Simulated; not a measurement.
# O9C3Ca2Na2, a composed functional: a self-consistent calculation at fixed positions

Program: an electronic-structure code (development build), plane waves with its own PAW datasets. The cell is strained, with displaced atoms. It was generated, and needn't be a real material.

## Input

Lengths are in Å, energies in eV and positions fractional. Keys for the starting density, mixing and convergence are left out.

```yaml
crystal:
  lattice:
    - [-4.907828, 0.056386, -0.012322]
    - [0.071591, -5.549288, 3.501896]
    - [-0.053928, 5.531544, 3.47434]
  atoms:
    - { symbol: O, position: [0.520181, 0.884096, 0.276587] }
    - { symbol: O, position: [0.52107, 0.286135, 0.880723] }
    - { symbol: O, position: [0.276001, 0.871425, 0.550663] }
    - { symbol: O, position: [0.721433, 0.561993, 0.874879] }
    - { symbol: O, position: [0.725506, 0.875226, 0.570363] }
    - { symbol: O, position: [0.269771, 0.575085, 0.881843] }
    - { symbol: C, position: [0.500753, 0.862069, 0.465348] }
    - { symbol: C, position: [0.500223, 0.468841, 0.869735] }
    - { symbol: O, position: [0.994586, 0.064443, 0.05576] }
    - { symbol: O, position: [0.008735, 0.205016, 0.412163] }
    - { symbol: O, position: [0.011054, 0.421537, 0.191846] }
    - { symbol: C, position: [0.013335, 0.229897, 0.223951] }
    - { symbol: Ca, position: [0.011877, 0.212415, 0.786281] }
    - { symbol: Ca, position: [0.015732, 0.786008, 0.212644] }
    - { symbol: Na, position: [0.500651, 0.912913, 0.921444] }
    - { symbol: Na, position: [0.022658, 0.61266, 0.614306] }
kpoints:
  mp_grid: { grid: [4, 3, 3], shift: [0.0, 0.0, 0.5] }
magnetization:
  spin_polarized: false
scf:
  occupations: { method: gaussian, width: 0.0248 }
  lower_state_search: "off"
hamiltonian:
  pseudopotentials: { kind: paw }
  xc: { exchange: { pbe: 0.33, slater: 0.67 }, correlation: lyp }
basis:
  ecutwfc: 420
```

## Result

- Free energy: -12210.5545 eV per cell, -763.1597 eV per atom (its zero depends on the PAW datasets)
- Energy extrapolated to zero smearing: -12210.5545 eV per cell
- Valence electrons: 104
- k-points at the start of the run: 19
- Spin: not polarised

Electrons near each atom are the smooth valence density's integral over a sphere (radii in Å: O 0.95, C 1.06, Ca 1.40, Na 1.40). The spheres may overlap, only waves up to 11 Å⁻¹ are summed, and the values aren't ionic charges.

| Atom | Electrons |
|---|---|
| O 1 | 5.91 |
| O 2 | 6.01 |
| O 3 | 6.07 |
| O 4 | 6.05 |
| O 5 | 5.95 |
| O 6 | 5.92 |
| C 7 | 6.19 |
| C 8 | 6.29 |
| O 9 | 6.16 |
| O 10 | 5.90 |
| O 11 | 5.85 |
| C 12 | 6.18 |
| Ca 13 | 8.56 |
| Ca 14 | 8.58 |
| Na 15 | 8.37 |
| Na 16 | 8.50 |

Long-wave Fourier components of the smooth valence density, as the integral over the cell of the density times exp(-iG·r), in electrons:

| h k l | d, Å | Re | Im |
|---|---|---|---|
| 0 1 0 | 5.916 | 6.19 | 8.86 |
| 0 0 1 | 5.890 | 7.76 | 7.73 |
| 0 1 -1 | 5.539 | -10.0 | 0.33 |
| 1 0 0 | 4.907 | 14.4 | -1.69 |
| 1 -1 0 | 3.808 | -9.19 | 13.7 |
| 1 0 1 | 3.785 | -8.53 | -10.4 |
| 1 0 -1 | 3.755 | -7.21 | 12.7 |
| 1 1 0 | 3.747 | -7.37 | -11.1 |
| 1 -1 1 | 3.715 | 10.4 | 0.21 |
| 1 1 -1 | 3.632 | 10.8 | -1.94 |
| 0 1 1 | 3.488 | -4.20 | -17.9 |
| 0 2 -1 | 3.271 | -2.42 | -8.99 |
| 0 1 -2 | 3.257 | -2.21 | 9.31 |
| 0 2 0 | 2.958 | -2.42 | 8.17 |

This state isn't known to be the ground state.
